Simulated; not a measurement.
# Pb2F2Br2, revPBE: a self-consistent calculation at fixed positions

Program: an electronic-structure code (development build), plane waves with its own PAW datasets. The cell is a crystal's, with a point defect. It was generated, and needn't be a real material. It carries a charge of +1 e.

## Input

Lengths are in Å, energies in eV and positions fractional. Keys for the starting density, mixing and convergence are left out.

```yaml
crystal:
  lattice:
    - [4.106129, 0.014016, -0.003562]
    - [0.014016, 4.093672, 0.00257]
    - [-0.006468, 0.004667, 7.477224]
  atoms:
    - { symbol: Pb, position: [0.009583, 0.507281, 0.192776] }
    - { symbol: F, position: [0.499039, 0.993739, 0.803076] }
    - { symbol: Br, position: [3.9e-05, 0.498777, 0.64799] }
    - { symbol: Br, position: [0.505853, 0.991191, 0.346542] }
    - { symbol: Pb, position: [0.514223, 0.500602, 0.00102] }
    - { symbol: F, position: [0.006762, 0.991853, 0.003025] }
kpoints:
  mp_grid: { grid: [5, 5, 3], shift: [0.0, 0.5, 0.0] }
magnetization:
  spin_polarized: false
scf:
  occupations: { method: gaussian, width: 0.2573 }
  lower_state_search: "off"
hamiltonian:
  pseudopotentials: { kind: paw }
  xc: revpbe
total_charge: 1
basis:
  ecutwfc: 420
```

## Result

- Free energy: -31033.4049 eV per cell, -5172.2341 eV per atom (its zero depends on the PAW datasets)
- Energy extrapolated to zero smearing: -31033.3139 eV per cell
- Valence electrons: 55
- k-points at the start of the run: 38
- Spin: not polarised

Electrons near each atom are the smooth valence density's integral over a sphere (radii in Å: Pb 1.40, F 0.96, Br 1.40). The spheres may overlap, only waves up to 11 Å⁻¹ are summed, and the values aren't ionic charges.

| Atom | Electrons |
|---|---|
| Pb 1 | 12.06 |
| F 2 | 6.54 |
| Br 3 | 5.67 |
| Br 4 | 5.94 |
| Pb 5 | 11.97 |
| F 6 | 6.64 |

Long-wave Fourier components of the smooth valence density, as the integral over the cell of the density times exp(-iG·r), in electrons:

| h k l | d, Å | Re | Im |
|---|---|---|---|
| 0 0 1 | 7.477 | 18.5 | -5.32 |
| 1 0 0 | 4.106 | -0.05 | 0.14 |
| 0 1 0 | 4.094 | -6.51 | 1.24 |
| 0 0 2 | 3.739 | 0.94 | -2.77 |
| 1 0 -1 | 3.602 | -1.31 | 7.96 |
| 1 0 1 | 3.596 | -1.98 | -7.46 |
| 0 1 1 | 3.593 | -3.42 | 8.20 |
| 0 1 -1 | 3.589 | -4.11 | -7.31 |
| 1 1 0 | 2.909 | -5.21 | -0.19 |
| 1 -1 0 | 2.889 | -5.19 | -0.57 |
| 1 0 -2 | 2.767 | -2.00 | 12.8 |
| 0 1 2 | 2.762 | -0.86 | 12.1 |
| 1 0 2 | 2.762 | -2.64 | -11.4 |
| 0 1 -2 | 2.759 | -0.73 | -12.3 |

This state isn't known to be the ground state.
